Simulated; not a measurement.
# CrMn2, r2SCAN0: a self-consistent calculation at fixed positions

Program: an electronic-structure code (development build), plane waves with its own PAW datasets. The cell is a known structure type with other elements put in, at an estimated volume. It was generated, and needn't be a real material.

## Input

Lengths are in Å, energies in eV and positions fractional. Keys for the starting density, mixing and convergence are left out.

```yaml
crystal:
  lattice:
    - [0.0, 2.515123, 2.515123]
    - [2.515123, 0.0, 2.515123]
    - [2.515123, 2.515123, 0.0]
  atoms:
    - { symbol: Cr, position: [0.0, 0.0, 0.0], spin: 3.0 }
    - { symbol: Mn, position: [0.25, 0.25, 0.25], spin: 4.5 }
    - { symbol: Mn, position: [0.75, 0.75, 0.75], spin: 4.5 }
kpoints:
  mp_grid: { grid: [6, 6, 6], shift: [0, 0, 0] }
magnetization:
  spin_polarized: true
scf:
  occupations: { method: cold, width: 0.0389 }
hamiltonian:
  pseudopotentials: { kind: paw }
  xc: r2scan0
basis:
  ecutwfc: 500
```

## Result

- Free energy: -11179.5371 eV per cell, -3726.5124 eV per atom (its zero depends on the PAW datasets)
- Energy extrapolated to zero smearing: -11179.5369 eV per cell
- Valence electrons: 44
- k-points at the start of the run: 16
- Spin: collinear
- Total spin moment of the cell: about 3.1 μB

Electrons near each atom are the smooth valence density's integral over a sphere (radii in Å: Cr 1.40, Mn 1.40). The spheres may overlap, only waves up to 11 Å⁻¹ are summed, and the values aren't ionic charges. The spin moments are the program's own, from other spheres that don't overlap.

| Atom | Electrons | Spin moment, μB |
|---|---|---|
| Cr 1 | 15.22 | -2.44 |
| Mn 2 | 15.70 | 2.83 |
| Mn 3 | 15.70 | 2.83 |

Long-wave Fourier components of the smooth valence density, as its integral over the cell times exp(-iG·r), in electrons:

| h k l | d, Å | Re | Im |
|---|---|---|---|
| 0 0 1 | 2.904 | 9.21 | 0.00 |
| 0 1 0 | 2.904 | 9.21 | 0.00 |
| 1 0 0 | 2.904 | 9.21 | 0.00 |
| 1 1 1 | 2.904 | 9.21 | 0.00 |
| 0 1 1 | 2.515 | -10.2 | 0.00 |
| 1 0 1 | 2.515 | -10.2 | 0.00 |
| 1 1 0 | 2.515 | -10.2 | 0.00 |
| 1 2 1 | 1.778 | 18.9 | 0.00 |
| 2 1 1 | 1.778 | 18.9 | 0.00 |
| 0 1 -1 | 1.778 | 18.9 | 0.00 |
| 1 0 -1 | 1.778 | 18.9 | 0.00 |
| 1 1 2 | 1.778 | 18.9 | 0.00 |
| 1 -1 0 | 1.778 | 18.9 | 0.00 |
| 0 1 2 | 1.517 | 4.46 | 0.00 |

This state isn't known to be the ground state.
